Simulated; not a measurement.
# GaHGeCa, LDA: a self-consistent calculation at fixed positions

Program: an electronic-structure code (development build), plane waves with its own PAW datasets. The cell is disordered. It was generated, and needn't be a real material.

## Input

Lengths are in Å, energies in eV and positions fractional. Keys for the starting density, mixing and convergence are left out.

```yaml
crystal:
  lattice:
    - [4.302728, -0.633452, -2.327279]
    - [-0.748503, 4.679651, 0.399956]
    - [0.395039, -0.278295, 3.742364]
  atoms:
    - { symbol: Ga, position: [0.860181, 0.954175, 0.124352] }
    - { symbol: H, position: [0.372397, 0.810097, 0.407858] }
    - { symbol: Ge, position: [0.910189, 0.579107, 0.641958] }
    - { symbol: Ca, position: [0.386314, 0.269952, 0.883744] }
kpoints:
  mp_grid: { grid: [4, 4, 5], shift: [0.0, 0.0, 0.0] }
magnetization:
  spin_polarized: false
scf:
  occupations: { method: gaussian, width: 0.0765 }
  lower_state_search: "off"
hamiltonian:
  pseudopotentials: { kind: paw }
  xc: lda
basis:
  ecutwfc: 420
```

## Result

- Free energy: -9710.3281 eV per cell, -2427.5820 eV per atom (its zero depends on the PAW datasets)
- Energy extrapolated to zero smearing: -9710.3251 eV per cell
- Valence electrons: 38
- k-points at the start of the run: 42
- Spin: not polarised

Electrons near each atom are the smooth valence density's integral over a sphere (radii in Å: Ga 1.40, H 0.66, Ge 1.40, Ca 1.40). The spheres may overlap, only waves up to 11 Å⁻¹ are summed, and the values aren't ionic charges.

| Atom | Electrons |
|---|---|
| Ga 1 | 11.89 |
| H 2 | 0.48 |
| Ge 3 | 12.78 |
| Ca 4 | 8.50 |

Long-wave Fourier components of the smooth valence density, as its integral over the cell times exp(-iG·r), in electrons:

| h k l | d, Å | Re | Im |
|---|---|---|---|
| 0 1 0 | 4.492 | -0.46 | 2.12 |
| 1 0 0 | 4.334 | 10.5 | 9.07 |
| 1 -1 0 | 3.805 | 7.34 | -8.00 |
| 0 0 1 | 3.479 | 4.39 | 5.04 |
| 1 0 -1 | 3.440 | -7.53 | -0.41 |
| 0 1 -1 | 2.945 | 8.42 | 7.54 |
| 1 -1 -1 | 2.921 | -0.82 | 11.6 |
| 1 1 0 | 2.706 | -8.18 | 10.9 |
| 0 1 1 | 2.590 | 11.8 | -17.1 |
| 1 1 -1 | 2.574 | 2.78 | 20.2 |
| 1 -2 0 | 2.331 | 9.96 | 14.5 |
| 1 -1 1 | 2.318 | 20.4 | -0.01 |
| 1 0 1 | 2.311 | -0.41 | -0.52 |
| 2 -1 -1 | 2.283 | -15.0 | 13.6 |

This state isn't known to be the ground state.
